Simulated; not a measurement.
# SeK2, PBE: a self-consistent calculation at fixed positions

Program: an electronic-structure code (development build), plane waves with its own PAW datasets. The cell is disordered. It was generated, and needn't be a real material.

## Input

Lengths are in Å, energies in eV and positions fractional. Keys for the starting density, mixing and convergence are left out.

```yaml
crystal:
  lattice:
    - [4.309579, -0.152781, -0.297916]
    - [-0.125597, 4.698126, -1.437938]
    - [0.181405, 0.732969, 5.483622]
  atoms:
    - { symbol: Se, position: [0.024386, 0.619908, 0.912434] }
    - { symbol: K, position: [0.049877, 0.016613, 0.519882] }
    - { symbol: K, position: [0.555487, 0.165543, 0.043874] }
kpoints:
  mp_grid: { grid: [4, 4, 4], shift: [0.0, 0.0, 0.5] }
magnetization:
  spin_polarized: false
scf:
  occupations: { method: fermi_dirac }
  lower_state_search: "off"
hamiltonian:
  pseudopotentials: { kind: paw }
  xc: pbe
basis:
  ecutwfc: 420
```

## Result

- Free energy: -8547.0150 eV per cell, -2849.0050 eV per atom (its zero depends on the PAW datasets)
- Energy extrapolated to zero smearing: -8547.0114 eV per cell
- Valence electrons: 34
- k-points at the start of the run: 32
- Spin: not polarised

Electrons near each atom are the smooth valence density's integral over a sphere (radii in Å: Se 1.40, K 1.40). The spheres may overlap, only waves up to 11 Å⁻¹ are summed, and the values aren't ionic charges.

| Atom | Electrons |
|---|---|
| Se 1 | 14.95 |
| K 2 | 7.84 |
| K 3 | 7.84 |

Long-wave Fourier components of the smooth valence density, as its integral over the cell times exp(-iG·r), in electrons:

| h k l | d, Å | Re | Im |
|---|---|---|---|
| 0 0 1 | 5.454 | 12.2 | 6.51 |
| 0 1 0 | 4.843 | 0.00 | 3.00 |
| 1 0 0 | 4.314 | 13.3 | -1.84 |
| 0 1 -1 | 3.962 | -5.03 | 7.96 |
| 1 0 -1 | 3.465 | -2.18 | -6.21 |
| 0 1 1 | 3.356 | -15.4 | -1.79 |
| 1 0 1 | 3.308 | 1.23 | 10.0 |
| 1 -1 0 | 3.298 | -8.34 | -11.1 |
| 1 1 0 | 3.150 | -3.01 | 11.8 |
| 1 -1 1 | 2.924 | -13.6 | -10.1 |
| 1 1 -1 | 2.913 | -8.15 | 16.4 |
| 1 -1 -1 | 2.731 | -17.3 | -3.94 |
| 0 0 2 | 2.727 | 13.0 | 5.41 |
| 1 1 1 | 2.573 | -12.3 | 9.93 |

This state isn't known to be the ground state.
